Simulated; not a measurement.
# CuHo, PBE: a self-consistent calculation at fixed positions

Program: an electronic-structure code (development build), plane waves with its own PAW datasets. The cell matches entry 1524194 of the Crystallography Open Database, at 1.048 times its volume per atom.

## Input

Lengths are in Å, energies in eV and positions fractional. Keys for the starting density, mixing and convergence are left out.

```yaml
crystal:
  lattice:
    - [3.498919, 0.0, 0.0]
    - [0.0, 3.498919, 0.0]
    - [0.0, 0.0, 3.498919]
  atoms:
    - { symbol: Cu, position: [0.0, 0.0, 0.0] }
    - { symbol: Ho, position: [0.5, 0.5, 0.5] }
kpoints:
  mp_grid: { grid: [5, 5, 5], shift: [0.0, 0.0, 0.0] }
magnetization:
  spin_polarized: false
scf:
  occupations: { method: fermi_dirac }
  lower_state_search: "off"
hamiltonian:
  pseudopotentials: { kind: paw }
  xc: pbe
basis:
  ecutwfc: 420
```

## Result

- Free energy: -17942.6291 eV per cell, -8971.3145 eV per atom (its zero depends on the PAW datasets)
- Energy extrapolated to zero smearing: -17942.2866 eV per cell
- Valence electrons: 40
- k-points at the start of the run: 10
- Spin: not polarised

Electrons near each atom are the smooth valence density's integral over a sphere (radii in Å: Cu 1.40, Ho 1.40). The spheres may overlap, only waves up to 11 Å⁻¹ are summed, and the values aren't ionic charges.

| Atom | Electrons |
|---|---|
| Cu 1 | 18.37 |
| Ho 2 | 18.89 |

Long-wave Fourier components of the smooth valence density, as its integral over the cell times exp(-iG·r), in electrons:

| h k l | d, Å | Re | Im |
|---|---|---|---|
| 0 0 1 | 3.499 | 0.63 | 0.00 |
| 0 1 0 | 3.499 | 0.63 | 0.00 |
| 1 0 0 | 3.499 | 0.63 | 0.00 |
| 0 1 1 | 2.474 | 24.9 | 0.00 |
| 0 1 -1 | 2.474 | 24.9 | 0.00 |
| 1 0 1 | 2.474 | 24.9 | 0.00 |
| 1 0 -1 | 2.474 | 24.9 | 0.00 |
| 1 1 0 | 2.474 | 24.9 | 0.00 |
| 1 -1 0 | 2.474 | 24.9 | 0.00 |
| 1 1 1 | 2.020 | 1.79 | 0.00 |
| 1 1 -1 | 2.020 | 1.79 | 0.00 |
| 1 -1 1 | 2.020 | 1.79 | 0.00 |
| 1 -1 -1 | 2.020 | 1.79 | 0.00 |
| 0 0 2 | 1.750 | 18.0 | 0.00 |

This state isn't known to be the ground state.
